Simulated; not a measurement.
# ZnIn2Te4, r2SCAN: a self-consistent calculation at fixed positions

Program: an electronic-structure code (development build), plane waves with its own PAW datasets. The cell is a known structure type with other elements put in, at an estimated volume. It was generated, and needn't be a real material.

## Input

Lengths are in Å, energies in eV and positions fractional. Keys for the starting density, mixing and convergence are left out.

```yaml
crystal:
  lattice:
    - [0.0, 6.110336, 0.0]
    - [6.110336, 0.0, 0.0]
    - [3.055168, 3.055168, -6.105904]
  atoms:
    - { symbol: Zn, position: [0.0, 0.0, 0.0] }
    - { symbol: In, position: [0.5, 0.5, 0.0] }
    - { symbol: In, position: [0.75, 0.25, 0.5] }
    - { symbol: Te, position: [0.37, 0.39, 0.74] }
    - { symbol: Te, position: [0.61, 0.11, 0.26] }
    - { symbol: Te, position: [0.89, 0.87, 0.74] }
    - { symbol: Te, position: [0.13, 0.63, 0.26] }
kpoints:
  mp_grid: { grid: [4, 4, 3], shift: [0.0, 0.0, 0.0] }
magnetization:
  spin_polarized: false
scf:
  occupations: { method: cold, width: 0.0199 }
  lower_state_search: "off"
hamiltonian:
  pseudopotentials: { kind: paw }
  xc: r2scan
basis:
  ecutwfc: 500
```

## Result

- Free energy: -42531.5964 eV per cell, -6075.9423 eV per atom (its zero depends on the PAW datasets)
- Energy extrapolated to zero smearing: -42531.5964 eV per cell
- Valence electrons: 102
- k-points at the start of the run: 26
- Spin: not polarised

Electrons near each atom are the smooth valence density's integral over a sphere (radii in Å: Zn 1.40, In 1.40, Te 1.40). The spheres may overlap, only waves up to 11 Å⁻¹ are summed, and the values aren't ionic charges.

| Atom | Electrons |
|---|---|
| Zn 1 | 11.14 |
| In 2 | 11.61 |
| In 3 | 11.59 |
| Te 4 | 14.24 |
| Te 5 | 14.24 |
| Te 6 | 14.24 |
| Te 7 | 14.24 |

Long-wave Fourier components of the smooth valence density, as its integral over the cell times exp(-iG·r), in electrons:

| h k l | d, Å | Re | Im |
|---|---|---|---|
| 0 0 1 | 6.106 | 7.28 | 0.00 |
| 0 1 0 | 5.465 | -0.12 | -8.14 |
| 0 1 1 | 5.465 | -0.12 | 8.14 |
| 1 0 0 | 5.465 | -0.12 | 8.14 |
| 1 0 1 | 5.465 | -0.12 | -8.14 |
| 1 1 1 | 4.321 | 9.52 | 0.00 |
| 1 -1 0 | 4.321 | 9.52 | 0.00 |
| 1 1 0 | 3.527 | 26.2 | 42.6 |
| 1 1 2 | 3.527 | 26.2 | -42.6 |
| 1 -1 1 | 3.527 | 26.2 | 42.6 |
| 1 -1 -1 | 3.527 | 26.2 | -42.6 |
| 0 1 2 | 3.388 | 0.68 | -9.81 |
| 0 1 -1 | 3.388 | 0.68 | 9.81 |
| 1 0 2 | 3.388 | 0.68 | 9.81 |

This state isn't known to be the ground state.
